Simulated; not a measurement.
# Ce4Co2Sn6, a composed functional: a self-consistent calculation at fixed positions

Program: an electronic-structure code (development build), plane waves with its own PAW datasets. The cell is a known structure type with other elements put in, then strained and with its atoms displaced. It was generated, and needn't be a real material.

## Input

Lengths are in Å, energies in eV and positions fractional. Keys for the starting density, mixing and convergence are left out.

```yaml
crystal:
  lattice:
    - [8.957562, -0.01957, 0.01013]
    - [-4.495729, 7.719814, -0.021131]
    - [0.005246, -0.009608, 4.639064]
  atoms:
    - { symbol: Ce, position: [0.003101, 0.008745, 0.993631] }
    - { symbol: Ce, position: [0.500939, 0.007064, 0.9936] }
    - { symbol: Ce, position: [0.497622, 0.502606, 0.024406] }
    - { symbol: Ce, position: [0.000265, 0.503775, 0.009512] }
    - { symbol: Co, position: [0.337116, 0.674073, 0.488475] }
    - { symbol: Co, position: [0.671646, 0.338195, 0.502387] }
    - { symbol: Sn, position: [0.163926, 0.339854, 0.497842] }
    - { symbol: Sn, position: [0.837689, 0.176793, 0.501126] }
    - { symbol: Sn, position: [0.670865, 0.835478, 0.484893] }
    - { symbol: Sn, position: [0.830022, 0.66782, 0.511019] }
    - { symbol: Sn, position: [0.162016, 0.827417, 0.494953] }
    - { symbol: Sn, position: [0.335603, 0.166658, 0.522369] }
kpoints:
  mp_grid: { grid: [3, 3, 4], shift: [0.5, 0.5, 0.5] }
magnetization:
  spin_polarized: false
scf:
  occupations: { method: fermi_dirac }
  lower_state_search: standard
hamiltonian:
  pseudopotentials: { kind: paw }
  xc: { exchange: r2scan, correlation: pbesol }
basis:
  ecutwfc: 500
```

## Result

- Free energy: -72960.2873 eV per cell, -6080.0239 eV per atom (its zero depends on the PAW datasets)
- Energy extrapolated to zero smearing: -72959.8336 eV per cell
- Valence electrons: 166
- k-points at the start of the run: 18
- Spin: not polarised

Electrons near each atom are the smooth valence density's integral over a sphere (radii in Å: Ce 1.40, Co 1.39, Sn 1.40). The spheres may overlap, only waves up to 11 Å⁻¹ are summed, and the values aren't ionic charges.

| Atom | Electrons |
|---|---|
| Ce 1 | 9.25 |
| Ce 2 | 9.16 |
| Ce 3 | 9.18 |
| Ce 4 | 9.17 |
| Co 5 | 16.50 |
| Co 6 | 16.51 |
| Sn 7 | 12.56 |
| Sn 8 | 12.58 |
| Sn 9 | 12.55 |
| Sn 10 | 12.58 |
| Sn 11 | 12.56 |
| Sn 12 | 12.51 |

Long-wave Fourier components of the smooth valence density, as its integral over the cell times exp(-iG·r), in electrons:

| h k l | d, Å | Re | Im |
|---|---|---|---|
| 1 -1 0 | 7.760 | -4.70 | 0.05 |
| 1 0 0 | 7.731 | -2.70 | 0.64 |
| 0 1 0 | 7.710 | -4.66 | 0.09 |
| 0 0 1 | 4.639 | -64.3 | -1.06 |
| 2 -1 0 | 4.479 | 8.20 | 1.11 |
| 1 -2 0 | 4.467 | 8.35 | -0.66 |
| 1 1 0 | 4.450 | 8.12 | -1.54 |
| 1 -1 1 | 3.989 | 8.81 | 0.46 |
| 0 1 -1 | 3.982 | 2.44 | -3.17 |
| 1 0 -1 | 3.978 | 3.76 | -1.99 |
| 1 0 1 | 3.978 | 3.56 | -0.12 |
| 1 -1 -1 | 3.975 | 1.74 | -0.42 |
| 0 1 1 | 3.968 | 8.11 | 1.18 |
| 2 -2 0 | 3.880 | -17.4 | 0.47 |

This state isn't known to be the ground state.
